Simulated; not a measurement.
# PbVO3Hg, a composed functional: a self-consistent calculation at fixed positions

Program: an electronic-structure code (development build), plane waves with its own PAW datasets. The cell is a crystal's, with a point defect. It was generated, and needn't be a real material.

## Input

Lengths are in Å, energies in eV and positions fractional. Keys for the starting density, mixing and convergence are left out.

```yaml
crystal:
  lattice:
    - [4.120923, 0.037261, -0.011555]
    - [0.037261, 4.324127, 0.001705]
    - [-0.01426, 0.002104, 5.22631]
  atoms:
    - { symbol: Pb, position: [0.00677, 0.011124, 0.992576] }
    - { symbol: V, position: [0.508825, 0.50879, 0.568199], spin: 2.0 }
    - { symbol: O, position: [0.515506, 0.50465, 0.209922] }
    - { symbol: O, position: [0.505101, 0.998692, 0.691777] }
    - { symbol: O, position: [0.998774, 0.500783, 0.685692] }
    - { symbol: Hg, position: [0.995047, 0.050461, 0.492948] }
kpoints:
  mp_grid: { grid: [5, 4, 4], shift: [0, 0, 0] }
magnetization:
  spin_polarized: true
scf:
  occupations: { method: fermi_dirac }
hamiltonian:
  pseudopotentials: { kind: paw }
  xc:
    exchange: pbe
    correlation: pbe
    exx: { coeff: 0.338, omega: 0.182 }
total_charge: 2
basis:
  ecutwfc: 420
```

## Result

- Free energy: -30359.6191 eV per cell, -5059.9365 eV per atom (its zero depends on the PAW datasets)
- Energy extrapolated to zero smearing: -30359.6190 eV per cell
- Valence electrons: 63
- k-points at the start of the run: 42
- Spin: collinear
- Total spin moment of the cell: about 1.0 μB

Electrons near each atom are the smooth valence density's integral over a sphere (radii in Å: Pb 1.40, V 1.40, O 0.95, Hg 1.40). The spheres may overlap, only waves up to 11 Å⁻¹ are summed, and the values aren't ionic charges. The spin moments are the program's own, from other spheres that don't overlap.

| Atom | Electrons | Spin moment, μB |
|---|---|---|
| Pb 1 | 11.63 | 0.00 |
| V 2 | 11.89 | 1.25 |
| O 3 | 5.39 | -0.63 |
| O 4 | 5.54 | -0.01 |
| O 5 | 5.57 | -0.01 |
| Hg 6 | 18.53 | 0.01 |

Long-wave Fourier components of the smooth valence density, as its integral over the cell times exp(-iG·r), in electrons:

| h k l | d, Å | Re | Im |
|---|---|---|---|
| 0 0 1 | 5.226 | -18.4 | 9.01 |
| 0 1 0 | 4.324 | 9.43 | -4.77 |
| 1 0 0 | 4.120 | 9.99 | 1.32 |
| 0 1 1 | 3.333 | 1.93 | 4.09 |
| 0 1 -1 | 3.330 | 2.51 | 2.31 |
| 1 0 -1 | 3.244 | 1.12 | -1.79 |
| 1 0 1 | 3.227 | 1.30 | -0.49 |
| 1 1 0 | 3.010 | 22.8 | -5.73 |
| 1 -1 0 | 2.957 | 22.4 | 4.21 |
| 0 0 2 | 2.613 | 12.8 | -11.4 |
| 1 1 -1 | 2.612 | -6.48 | 11.5 |
| 1 1 1 | 2.604 | -7.13 | -5.56 |
| 1 -1 -1 | 2.579 | -6.33 | 4.81 |
| 1 -1 1 | 2.568 | -6.71 | -12.0 |

This state isn't known to be the ground state.
